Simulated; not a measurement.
# TiS, PBE: a self-consistent calculation at fixed positions

Program: an electronic-structure code (development build), plane waves with its own PAW datasets. The cell is a known structure type with other elements put in, at an estimated volume. It was generated, and needn't be a real material.

## Input

Lengths are in Å, energies in eV and positions fractional. Keys for the starting density, mixing and convergence are left out.

```yaml
crystal:
  lattice:
    - [0.0, 2.568671, 2.568671]
    - [2.568671, 0.0, 2.568671]
    - [2.568671, 2.568671, 0.0]
  atoms:
    - { symbol: Ti, position: [0.0, 0.0, 0.0] }
    - { symbol: S, position: [0.5, 0.5, 0.5] }
kpoints:
  mp_grid: { grid: [6, 6, 6], shift: [0.0, 0.0, 0.0] }
magnetization:
  spin_polarized: false
scf:
  occupations: { method: fermi_dirac }
  lower_state_search: "off"
hamiltonian:
  pseudopotentials: { kind: paw }
  xc: pbe
basis:
  ecutwfc: 420
```

## Result

- Free energy: -3404.0663 eV per cell, -1702.0332 eV per atom (its zero depends on the PAW datasets)
- Energy extrapolated to zero smearing: -3404.0178 eV per cell
- Valence electrons: 18
- k-points at the start of the run: 16
- Spin: not polarised

Electrons near each atom are the smooth valence density's integral over a sphere (radii in Å: Ti 1.40, S 1.32). The spheres may overlap, only waves up to 11 Å⁻¹ are summed, and the values aren't ionic charges.

| Atom | Electrons |
|---|---|
| Ti 1 | 10.83 |
| S 2 | 5.52 |

Long-wave Fourier components of the smooth valence density, as the integral over the cell of the density times exp(-iG·r), in electrons:

| h k l | d, Å | Re | Im |
|---|---|---|---|
| 0 1 0 | 2.966 | 4.64 | 0.00 |
| 1 0 0 | 2.966 | 4.64 | 0.00 |
| 1 1 1 | 2.966 | 4.64 | 0.00 |
| 0 0 1 | 2.966 | 4.64 | 0.00 |
| 0 1 1 | 2.569 | 8.26 | 0.00 |
| 1 0 1 | 2.569 | 8.26 | 0.00 |
| 1 1 0 | 2.569 | 8.26 | 0.00 |
| 1 -1 0 | 1.816 | 4.71 | 0.00 |
| 1 2 1 | 1.816 | 4.71 | 0.00 |
| 2 1 1 | 1.816 | 4.71 | 0.00 |
| 0 1 -1 | 1.816 | 4.71 | 0.00 |
| 1 0 -1 | 1.816 | 4.71 | 0.00 |
| 1 1 2 | 1.816 | 4.71 | 0.00 |
| 0 2 1 | 1.549 | 3.23 | 0.00 |

This state isn't known to be the ground state.
